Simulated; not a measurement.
# TiS2, HSE06: a self-consistent calculation at fixed positions

Program: an electronic-structure code (development build), plane waves with its own PAW datasets. The cell is a crystal's, with a point defect. It was generated, and needn't be a real material.

## Input

Lengths are in Å, energies in eV and positions fractional. Keys for the starting density, mixing and convergence are left out.

```yaml
crystal:
  lattice:
    - [1.735378, -2.997734, 0.01535]
    - [-1.666282, 1.004083, 6.883458]
    - [-1.744636, -3.003079, -0.021151]
  atoms:
    - { symbol: Ti, position: [0.960525, 0.000289, 0.045524], spin: 1.0 }
    - { symbol: S, position: [0.53232, 0.796388, 0.715992] }
    - { symbol: S, position: [0.470369, 0.177424, 0.245531] }
kpoints:
  mp_grid: { grid: [4, 2, 4], shift: [0, 0, 0] }
magnetization:
  spin_polarized: true
scf:
  occupations: { method: fermi_dirac }
hamiltonian:
  pseudopotentials: { kind: paw }
  xc: hse06
basis:
  ecutwfc: 420
```

## Result

The hybrid ran on the mesh above. Its free energy and density were then corrected to a 6×3×6 mesh, by adding the change that a PBE run showed between the two meshes.

- Free energy: -4308.1583 eV per cell, -1436.0528 eV per atom (its zero depends on the PAW datasets)
- Valence electrons: 24
- k-points at the start of the run: 20
- Spin: collinear, with every site's spin moment under 0.01 μB

Electrons near each atom are the smooth valence density's integral over a sphere (radii in Å: Ti 1.40, S 1.32). The spheres may overlap, only waves up to 11 Å⁻¹ are summed, and the values aren't ionic charges.

| Atom | Electrons |
|---|---|
| Ti 1 | 11.19 |
| S 2 | 5.39 |
| S 3 | 5.54 |

Long-wave Fourier components of the smooth valence density, as its integral over the cell times exp(-iG·r), in electrons:

| h k l | d, Å | Re | Im |
|---|---|---|---|
| 0 1 0 | 6.900 | 14.3 | 0.32 |
| 0 2 0 | 3.450 | 3.37 | -0.79 |
| 0 0 1 | 2.991 | 6.34 | -2.12 |
| 1 0 1 | 2.969 | 6.53 | -0.32 |
| 1 -1 0 | 2.968 | 5.90 | 1.85 |
| 1 0 0 | 2.900 | 1.85 | 1.80 |
| 1 -1 1 | 2.883 | 2.18 | -0.40 |
| 0 1 1 | 2.879 | 2.02 | -2.98 |
| 0 1 -1 | 2.626 | 9.71 | 1.65 |
| 1 1 1 | 2.594 | 9.71 | 0.44 |
| 1 -2 0 | 2.580 | 9.24 | 0.97 |
| 1 1 0 | 2.453 | 3.85 | 1.38 |
| 1 -2 1 | 2.432 | 3.80 | -0.12 |
| 0 2 1 | 2.415 | 3.62 | -2.32 |

This state isn't known to be the ground state. A hybrid can settle in a wrong state on a partly filled d or f shell, so these values are doubtful.
